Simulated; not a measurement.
# Cu3O3H2F, PBE: a self-consistent calculation at fixed positions

Program: an electronic-structure code (development build), plane waves with its own PAW datasets. The system is an isolated atom, molecule or cluster in a periodic box.

## Input

Lengths are in Å, energies in eV and positions fractional. Keys for the starting density, mixing and convergence are left out.

```yaml
crystal:
  lattice:
    - [15.734189, 0.0, 0.0]
    - [0.0, 15.734189, 0.0]
    - [0.0, 0.0, 15.734189]
  atoms:
    - { symbol: Cu, position: [0.5, 0.5, 0.5], spin: 1 }
    - { symbol: O, position: [0.444117791, 0.401925701, 0.555604784] }
    - { symbol: O, position: [0.548768399, 0.604541805, 0.449671105] }
    - { symbol: H, position: [0.434461028, 0.399582748, 0.616447863] }
    - { symbol: O, position: [0.612572617, 0.494740086, 0.555604784] }
    - { symbol: Cu, position: [0.49288619, 0.702616104, 0.505275889], spin: 1 }
    - { symbol: Cu, position: [0.661341016, 0.599281891, 0.505275889], spin: 1 }
    - { symbol: F, position: [0.401989548, 0.50245976, 0.4248364] }
    - { symbol: H, position: [0.558425163, 0.602198853, 0.388828026] }
kpoints:
  mp_grid: { grid: [1, 1, 1], shift: [0.0, 0.0, 0.0] }
magnetization:
  spin_polarized: true
scf:
  occupations: { method: fermi_dirac }
hamiltonian:
  pseudopotentials: { kind: paw }
  xc: pbe
basis:
  ecutwfc: 420
```

## Result

- Free energy: -22407.3459 eV per cell, -2489.7051 eV per atom (its zero depends on the PAW datasets)
- Energy extrapolated to zero smearing: -22407.2327 eV per cell
- Valence electrons: 84
- k-points at the start of the run: 1
- Spin: collinear
- Total spin moment of the cell: about 0.5 μB

Electrons near each atom are the smooth valence density's integral over a sphere (radii in Å: Cu 1.40, O 0.95, H 0.66, F 0.96). The spheres may overlap, only waves up to 11 Å⁻¹ are summed, and the values aren't ionic charges. The spin moments are the program's own, from other spheres that don't overlap.

| Atom | Electrons | Spin moment, μB |
|---|---|---|
| Cu 1 | 18.72 | 0.09 |
| O 2 | 5.67 | 0.03 |
| O 3 | 5.83 | 0.01 |
| H 4 | 1.04 | 0.00 |
| O 5 | 5.41 | 0.28 |
| Cu 6 | 18.08 | -0.02 |
| Cu 7 | 18.34 | 0.17 |
| F 8 | 6.59 | -0.01 |
| H 9 | 1.03 | 0.00 |

Long-wave Fourier components of the smooth valence density, as its integral over the cell times exp(-iG·r), in electrons:

| h k l | d, Å | Re | Im |
|---|---|---|---|
| 0 0 1 | 15.734 | -80.7 | 0.33 |
| 0 1 0 | 15.734 | -63.7 | 28.5 |
| 1 0 0 | 15.734 | -70.7 | 14.4 |
| 0 1 1 | 11.126 | 63.1 | -28.0 |
| 0 1 -1 | 11.126 | 58.8 | -28.4 |
| 1 0 1 | 11.126 | 65.8 | -14.5 |
| 1 0 -1 | 11.126 | 70.1 | -14.4 |
| 1 1 0 | 11.126 | 41.8 | -35.1 |
| 1 -1 0 | 11.126 | 63.3 | 11.4 |
| 1 1 1 | 9.084 | -39.5 | 34.3 |
| 1 1 -1 | 9.084 | -40.0 | 35.8 |
| 1 -1 1 | 9.084 | -56.2 | -11.1 |
| 1 -1 -1 | 9.084 | -65.1 | -11.0 |
| 0 0 2 | 7.867 | 72.0 | -0.93 |

This state isn't known to be the ground state.
